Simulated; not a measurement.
# SiTe2, a composed functional: a self-consistent calculation at fixed positions

Program: an electronic-structure code (development build), plane waves with its own PAW datasets. The cell matches entry 9009119 of the Crystallography Open Database, at 0.987 times its volume per atom.

## Input

Lengths are in Å, energies in eV and positions fractional. Keys for the starting density, mixing and convergence are left out.

```yaml
crystal:
  lattice:
    - [4.26202, 0.0, 0.0]
    - [-2.13101, 3.691018, 0.0]
    - [0.0, 0.0, 6.681811]
  atoms:
    - { symbol: Si, position: [0.0, 0.0, 0.0] }
    - { symbol: Te, position: [0.33333, 0.66667, 0.265] }
    - { symbol: Te, position: [0.66667, 0.33333, 0.735] }
kpoints:
  mp_grid: { grid: [5, 5, 3], shift: [0.0, 0.0, 0.0] }
magnetization:
  spin_polarized: false
scf:
  occupations: { method: fermi_dirac, width: 0.1015 }
  lower_state_search: "off"
hamiltonian:
  pseudopotentials: { kind: paw }
  xc:
    exchange: { pbe: { weight: 1.0, kappa: 0.537, mu: 0.2512 } }
    correlation: lda
basis:
  ecutwfc: 420
```

## Result

- Free energy: -14764.7487 eV per cell, -4921.5829 eV per atom (its zero depends on the PAW datasets)
- Energy extrapolated to zero smearing: -14764.6929 eV per cell
- Valence electrons: 36
- k-points at the start of the run: 12
- Spin: not polarised

Electrons near each atom are the smooth valence density's integral over a sphere (radii in Å: Si 1.40, Te 1.40). The spheres may overlap, only waves up to 11 Å⁻¹ are summed, and the values aren't ionic charges.

| Atom | Electrons |
|---|---|
| Si 1 | 2.77 |
| Te 2 | 13.96 |
| Te 3 | 13.96 |

Long-wave Fourier components of the smooth valence density, as its integral over the cell times exp(-iG·r), in electrons:

| h k l | d, Å | Re | Im |
|---|---|---|---|
| 0 0 1 | 6.682 | 0.36 | 0.00 |
| 0 1 0 | 3.691 | -9.35 | 0.00 |
| 1 0 0 | 3.691 | -9.35 | 0.00 |
| 1 -1 0 | 3.691 | -9.35 | 0.00 |
| 0 0 2 | 3.341 | -18.8 | 0.00 |
| 0 1 1 | 3.231 | 19.3 | 0.00 |
| 0 1 -1 | 3.231 | -15.1 | 0.00 |
| 1 0 1 | 3.231 | -15.1 | 0.00 |
| 1 0 -1 | 3.231 | 19.3 | 0.00 |
| 1 -1 1 | 3.231 | 19.3 | 0.00 |
| 1 -1 -1 | 3.231 | -15.1 | 0.00 |
| 0 1 2 | 2.477 | 5.58 | 0.00 |
| 0 1 -2 | 2.477 | 10.6 | 0.00 |
| 1 0 2 | 2.477 | 10.6 | 0.00 |

This state isn't known to be the ground state.
